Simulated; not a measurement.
# Ir4Ge8Tb4, r2SCAN: a self-consistent calculation at fixed positions

Program: an electronic-structure code (development build), plane waves with its own PAW datasets. The cell matches entry 1526085 of the Crystallography Open Database, at 0.985 times its volume per atom.

## Input

Lengths are in Å, energies in eV and positions fractional. Keys for the starting density, mixing and convergence are left out.

```yaml
crystal:
  lattice:
    - [0.0, 0.0, 8.764248]
    - [4.23606, 0.0, 0.0]
    - [2.11803, 7.928359, -4.382124]
  atoms:
    - { symbol: Ir, position: [0.3962, 0.3553, 0.2894] }
    - { symbol: Ir, position: [0.1068, 0.6447, 0.7106] }
    - { symbol: Ir, position: [0.6038, 0.6447, 0.7106] }
    - { symbol: Ir, position: [0.8932, 0.3553, 0.2894] }
    - { symbol: Ge, position: [0.6443, 0.2026, 0.5948] }
    - { symbol: Ge, position: [0.0495, 0.7974, 0.4052] }
    - { symbol: Ge, position: [0.3557, 0.7974, 0.4052] }
    - { symbol: Ge, position: [0.9505, 0.2026, 0.5948] }
    - { symbol: Ge, position: [0.5739, 0.4261, 0.1478] }
    - { symbol: Ge, position: [0.4261, 0.5739, 0.8522] }
    - { symbol: Tb, position: [0.2575, 0.0, 0.0] }
    - { symbol: Tb, position: [0.7425, 0.0, 0.0] }
    - { symbol: Ge, position: [0.0761, 0.4239, 0.1522] }
    - { symbol: Ge, position: [0.9239, 0.5761, 0.8478] }
    - { symbol: Tb, position: [0.7106, 0.7894, 0.4212] }
    - { symbol: Tb, position: [0.2894, 0.2106, 0.5788] }
kpoints:
  mp_grid: { grid: [3, 5, 3], shift: [0.0, 0.0, 0.0] }
magnetization:
  spin_polarized: false
scf:
  occupations: { method: fermi_dirac }
hamiltonian:
  pseudopotentials: { kind: paw }
  xc: r2scan
basis:
  ecutwfc: 500
```

## Result

- Free energy: -122036.5774 eV per cell, -7627.2861 eV per atom (its zero depends on the PAW datasets)
- Energy extrapolated to zero smearing: -122036.3391 eV per cell
- Valence electrons: 256
- k-points at the start of the run: 23 (the crystal's symmetry wasn't imposed)
- Spin: not polarised

Electrons near each atom are the smooth valence density's integral over a sphere (radii in Å: Ir 1.40, Ge 1.40, Tb 1.40). The spheres may overlap, only waves up to 11 Å⁻¹ are summed, and the values aren't ionic charges.

| Atom | Electrons |
|---|---|
| Ir 1 | 16.35 |
| Ir 2 | 16.35 |
| Ir 3 | 16.35 |
| Ir 4 | 16.35 |
| Ge 5 | 13.36 |
| Ge 6 | 13.36 |
| Ge 7 | 13.36 |
| Ge 8 | 13.36 |
| Ge 9 | 13.43 |
| Ge 10 | 13.43 |
| Tb 11 | 16.74 |
| Tb 12 | 16.74 |
| Ge 13 | 13.21 |
| Ge 14 | 13.21 |
| Tb 15 | 16.95 |
| Tb 16 | 16.95 |

Long-wave Fourier components of the smooth valence density, as its integral over the cell times exp(-iG·r), in electrons:

| h k l | d, Å | Re | Im |
|---|---|---|---|
| 0 0 1 | 7.928 | -23.8 | 0.00 |
| 1 0 0 | 7.671 | -1.90 | 0.00 |
| 1 0 -1 | 7.671 | -1.90 | 0.00 |
| 1 0 1 | 4.526 | -2.58 | 0.00 |
| 1 0 -2 | 4.526 | -2.58 | 0.00 |
| 2 0 -1 | 4.382 | -22.3 | 0.00 |
| 0 1 0 | 4.093 | -23.1 | 0.00 |
| 0 1 1 | 4.093 | -23.1 | 0.00 |
| 0 0 2 | 3.964 | 1.92 | 0.00 |
| 2 0 0 | 3.835 | -0.99 | 0.00 |
| 2 0 -2 | 3.835 | -0.99 | 0.00 |
| 1 1 0 | 3.814 | -2.97 | 0.00 |
| 1 -1 -1 | 3.814 | -2.97 | 0.00 |
| 1 1 1 | 3.437 | 1.92 | 0.00 |

This state isn't known to be the ground state.
